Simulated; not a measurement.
# Tl8Sn2, ωPBEh: a self-consistent calculation at fixed positions

Program: an electronic-structure code (development build), plane waves with its own PAW datasets. The cell is a known structure type with other elements put in, then strained and with its atoms displaced. It was generated, and needn't be a real material.

## Input

Lengths are in Å, energies in eV and positions fractional. Keys for the starting density, mixing and convergence are left out.

```yaml
crystal:
  lattice:
    - [-0.016063, 5.106467, -0.019338]
    - [5.943726, -2.571857, 0.019041]
    - [-1.603057, 2.59192, -8.970028]
  atoms:
    - { symbol: Tl, position: [0.408125, 0.296871, 0.446777] }
    - { symbol: Tl, position: [0.637409, 0.752546, 0.526851] }
    - { symbol: Tl, position: [0.141714, 0.322558, 0.991315] }
    - { symbol: Tl, position: [0.883449, 0.758291, 0.032998] }
    - { symbol: Tl, position: [0.118495, 0.939153, 0.69136] }
    - { symbol: Tl, position: [0.845868, 0.076137, 0.335977] }
    - { symbol: Tl, position: [0.551058, 0.211654, 0.118364] }
    - { symbol: Tl, position: [0.394309, 0.747959, 0.903274] }
    - { symbol: Sn, position: [0.200356, 0.655636, 0.302566] }
    - { symbol: Sn, position: [0.808165, 0.321146, 0.735734] }
kpoints:
  mp_grid: { grid: [3, 2, 1], shift: [0, 0, 0] }
magnetization:
  spin_polarized: false
scf:
  occupations: { method: fermi_dirac }
hamiltonian:
  pseudopotentials: { kind: paw }
  xc: wpbeh
basis:
  ecutwfc: 420
```

## Result

The hybrid ran on the mesh above. Its free energy and density were then corrected to a 4×3×2 mesh, by adding the change that a PBE run showed between the two meshes.

- Free energy: -103532.0593 eV per cell, -10353.2059 eV per atom (its zero depends on the PAW datasets)
- Valence electrons: 132
- k-points at the start of the run: 4
- Spin: not polarised

Electrons near each atom are the smooth valence density's integral over a sphere (radii in Å: Tl 1.40, Sn 1.40). The spheres may overlap, only waves up to 11 Å⁻¹ are summed, and the values aren't ionic charges.

| Atom | Electrons |
|---|---|
| Tl 1 | 11.39 |
| Tl 2 | 11.41 |
| Tl 3 | 11.41 |
| Tl 4 | 11.40 |
| Tl 5 | 11.28 |
| Tl 6 | 11.36 |
| Tl 7 | 11.35 |
| Tl 8 | 11.43 |
| Sn 9 | 12.07 |
| Sn 10 | 12.03 |

Long-wave Fourier components of the smooth valence density, as its integral over the cell times exp(-iG·r), in electrons:

| h k l | d, Å | Re | Im |
|---|---|---|---|
| 0 0 1 | 8.958 | 3.34 | -3.43 |
| 0 1 0 | 5.842 | 3.14 | 0.05 |
| 0 1 -1 | 5.345 | -1.76 | -1.13 |
| 1 -1 1 | 4.624 | -4.64 | -1.04 |
| 1 0 0 | 4.592 | 1.83 | -0.68 |
| 0 1 1 | 4.540 | -8.03 | 0.99 |
| 0 0 2 | 4.479 | 8.41 | 6.01 |
| 1 0 1 | 4.451 | 4.54 | -0.45 |
| 1 -1 0 | 4.451 | -1.15 | 4.52 |
| 0 1 -2 | 3.903 | -1.23 | 11.5 |
| 1 -1 2 | 3.835 | 5.67 | -0.61 |
| 1 0 -1 | 3.799 | 8.77 | -9.12 |
| 1 0 2 | 3.570 | -2.43 | -2.57 |
| 1 -1 -1 | 3.555 | -12.5 | -0.38 |

This state isn't known to be the ground state.
